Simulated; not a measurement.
# Fe2ReB2, r2SCAN0: a self-consistent calculation at fixed positions

Program: an electronic-structure code (development build), plane waves with its own PAW datasets. The cell is a known structure type with other elements put in, at an estimated volume. It was generated, and needn't be a real material.

## Input

Lengths are in Å, energies in eV and positions fractional. Keys for the starting density, mixing and convergence are left out.

```yaml
crystal:
  lattice:
    - [2.925865, 0.0, 0.0]
    - [1.462932, -5.507389, 0.0]
    - [0.0, 0.0, -2.860371]
  atoms:
    - { symbol: Fe, position: [0.14596, 0.70808, 0.0] }
    - { symbol: Fe, position: [0.85404, 0.29192, 0.0] }
    - { symbol: Re, position: [0.5, 0.0, 0.5] }
    - { symbol: B, position: [0.7068, 0.5864, 0.5] }
    - { symbol: B, position: [0.2932, 0.4136, 0.5] }
kpoints:
  mp_grid: { grid: [4, 2, 4], shift: [0, 0, 0] }
magnetization:
  spin_polarized: false
scf:
  occupations: { method: fermi_dirac }
hamiltonian:
  pseudopotentials: { kind: paw }
  xc: r2scan0
basis:
  ecutwfc: 500
```

## Result

The hybrid ran on the mesh above. Its free energy and density were then corrected to a 6×3×6 mesh, by adding the change that an r2SCAN run showed between the two meshes.

- Free energy: -20153.2868 eV per cell, -4030.6574 eV per atom (its zero depends on the PAW datasets)
- Valence electrons: 53
- k-points at the start of the run: 18
- Spin: not polarised

Electrons near each atom are the smooth valence density's integral over a sphere (radii in Å: Fe 1.40, Re 1.40, B 1.15). The spheres may overlap, only waves up to 11 Å⁻¹ are summed, and the values aren't ionic charges.

| Atom | Electrons |
|---|---|
| Fe 1 | 16.65 |
| Fe 2 | 16.65 |
| Re 3 | 13.92 |
| B 4 | 3.49 |
| B 5 | 3.49 |

Long-wave Fourier components of the smooth valence density, as its integral over the cell times exp(-iG·r), in electrons:

| h k l | d, Å | Re | Im |
|---|---|---|---|
| 0 1 0 | 5.507 | 0.85 | 0.00 |
| 0 0 1 | 2.860 | 12.0 | 0.00 |
| 1 1 0 | 2.828 | 5.15 | 0.00 |
| 1 0 0 | 2.828 | 5.16 | 0.00 |
| 0 2 0 | 2.754 | -10.4 | 0.00 |
| 0 1 1 | 2.538 | -10.3 | 0.00 |
| 0 1 -1 | 2.538 | -10.3 | 0.00 |
| 1 2 0 | 2.288 | -22.1 | 0.00 |
| 1 -1 0 | 2.288 | -22.1 | 0.00 |
| 1 0 1 | 2.011 | 15.0 | 0.00 |
| 1 0 -1 | 2.011 | 15.0 | 0.00 |
| 1 1 1 | 2.011 | 15.0 | 0.00 |
| 1 1 -1 | 2.011 | 15.0 | 0.00 |
| 0 2 1 | 1.984 | -19.2 | 0.00 |

This state isn't known to be the ground state.
